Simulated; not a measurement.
# Bi2Ba2Zn2, PBE: a self-consistent calculation at fixed positions

Program: an electronic-structure code (development build), plane waves with its own PAW datasets. The cell is a known structure type with other elements put in, then strained and with its atoms displaced. It was generated, and needn't be a real material.

## Input

Lengths are in Å, energies in eV and positions fractional. Keys for the starting density, mixing and convergence are left out.

```yaml
crystal:
  lattice:
    - [2.514073, 4.382075, -0.117103]
    - [-2.263898, 4.237636, -0.022216]
    - [-0.175215, -0.14853, 8.805301]
  atoms:
    - { symbol: Bi, position: [0.318697, 0.327275, 0.741509] }
    - { symbol: Bi, position: [0.672379, 0.652708, 0.247959] }
    - { symbol: Ba, position: [0.34642, 0.328629, 0.254012] }
    - { symbol: Ba, position: [0.684113, 0.641787, 0.734428] }
    - { symbol: Zn, position: [0.987712, 0.014135, 0.982962] }
    - { symbol: Zn, position: [0.991192, 0.03081, 0.500476] }
kpoints:
  mp_grid: { grid: [4, 5, 2], shift: [0.0, 0.0, 0.5] }
magnetization:
  spin_polarized: false
scf:
  occupations: { method: fermi_dirac }
  lower_state_search: "off"
hamiltonian:
  pseudopotentials: { kind: paw }
  xc: pbe
basis:
  ecutwfc: 420
```

## Result

- Free energy: -43326.5904 eV per cell, -7221.0984 eV per atom (its zero depends on the PAW datasets)
- Energy extrapolated to zero smearing: -43326.5488 eV per cell
- Valence electrons: 74
- k-points at the start of the run: 20
- Spin: not polarised

Electrons near each atom are the smooth valence density's integral over a sphere (radii in Å: Bi 1.40, Ba 1.40, Zn 1.40). The spheres may overlap, only waves up to 11 Å⁻¹ are summed, and the values aren't ionic charges.

| Atom | Electrons |
|---|---|
| Bi 1 | 13.13 |
| Bi 2 | 13.14 |
| Ba 3 | 7.65 |
| Ba 4 | 7.66 |
| Zn 5 | 10.90 |
| Zn 6 | 10.93 |

Long-wave Fourier components of the smooth valence density, as its integral over the cell times exp(-iG·r), in electrons:

| h k l | d, Å | Re | Im |
|---|---|---|---|
| 0 0 1 | 8.797 | -1.69 | 1.19 |
| 0 0 2 | 4.398 | -13.8 | -0.24 |
| 1 1 0 | 4.303 | 3.16 | -2.51 |
| 1 0 0 | 4.278 | 4.80 | 1.58 |
| 0 1 0 | 4.072 | 2.59 | -3.94 |
| 1 0 -1 | 3.925 | -8.80 | -1.98 |
| 1 1 -1 | 3.914 | 8.54 | 1.50 |
| 1 1 1 | 3.818 | -7.31 | 0.48 |
| 1 0 1 | 3.774 | 9.43 | 2.81 |
| 0 1 1 | 3.721 | 9.38 | 2.63 |
| 0 1 -1 | 3.670 | -8.12 | -0.07 |
| 1 0 -2 | 3.146 | 27.9 | -1.40 |
| 1 1 -2 | 3.125 | 29.3 | -3.16 |
| 1 1 2 | 3.029 | 28.0 | 2.06 |

This state isn't known to be the ground state.
